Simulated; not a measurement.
# Pt2Cu2As2Se4, RPBE: a self-consistent calculation at fixed positions

Program: an electronic-structure code (development build), plane waves with its own PAW datasets. The cell is a known structure type with other elements put in, at an estimated volume. It was generated, and needn't be a real material.

## Input

Lengths are in Å, energies in eV and positions fractional. Keys for the starting density, mixing and convergence are left out.

```yaml
crystal:
  lattice:
    - [3.87566, 0.0, 0.0]
    - [1.93783, -8.190891, 0.0]
    - [0.0, 0.0, -6.038435]
  atoms:
    - { symbol: Pt, position: [0.233, 0.64, 0.75] }
    - { symbol: Pt, position: [0.873, 0.36, 0.25] }
    - { symbol: Cu, position: [0.506, 0.092, 0.751] }
    - { symbol: Cu, position: [0.598, 0.908, 0.251] }
    - { symbol: As, position: [0.282, 0.54, 0.133] }
    - { symbol: As, position: [0.822, 0.46, 0.633] }
    - { symbol: Se, position: [0.466, 0.168, 0.35] }
    - { symbol: Se, position: [0.634, 0.832, 0.85] }
    - { symbol: Se, position: [0.166, 0.768, 0.35] }
    - { symbol: Se, position: [0.934, 0.232, 0.85] }
kpoints:
  mp_grid: { grid: [5, 3, 3], shift: [0.0, 0.5, 0.5] }
magnetization:
  spin_polarized: false
scf:
  occupations: { method: fermi_dirac, width: 0.1089 }
  lower_state_search: "off"
hamiltonian:
  pseudopotentials: { kind: paw }
  xc: rpbe
basis:
  ecutwfc: 420
```

## Result

- Free energy: -69961.1999 eV per cell, -6996.1200 eV per atom (its zero depends on the PAW datasets)
- Energy extrapolated to zero smearing: -69961.1582 eV per cell
- Valence electrons: 168
- k-points at the start of the run: 23
- Spin: not polarised

Electrons near each atom are the smooth valence density's integral over a sphere (radii in Å: Pt 1.40, Cu 1.40, As 1.40, Se 1.40). The spheres may overlap, only waves up to 11 Å⁻¹ are summed, and the values aren't ionic charges.

| Atom | Electrons |
|---|---|
| Pt 1 | 17.13 |
| Pt 2 | 17.13 |
| Cu 3 | 18.88 |
| Cu 4 | 18.88 |
| As 5 | 14.30 |
| As 6 | 14.30 |
| Se 7 | 15.22 |
| Se 8 | 15.22 |
| Se 9 | 15.29 |
| Se 10 | 15.29 |

Long-wave Fourier components of the smooth valence density, as its integral over the cell times exp(-iG·r), in electrons:

| h k l | d, Å | Re | Im |
|---|---|---|---|
| 0 1 0 | 8.191 | 0.31 | 0.00 |
| 0 1 1 | 4.860 | 3.30 | 2.14 |
| 0 1 -1 | 4.860 | -3.30 | 2.14 |
| 0 2 0 | 4.095 | -9.20 | 0.00 |
| 1 0 0 | 3.772 | -18.7 | 6.22 |
| 1 1 0 | 3.772 | -18.7 | 6.22 |
| 0 2 1 | 3.389 | 32.0 | 1.54 |
| 0 2 -1 | 3.389 | -32.0 | 1.54 |
| 1 0 1 | 3.199 | -6.77 | 3.59 |
| 1 0 -1 | 3.199 | 7.45 | -0.38 |
| 1 1 1 | 3.199 | 6.77 | -3.59 |
| 1 1 -1 | 3.199 | -7.44 | 0.38 |
| 1 2 0 | 3.160 | -58.2 | 19.7 |
| 1 -1 0 | 3.160 | -58.2 | 19.7 |

This state isn't known to be the ground state.
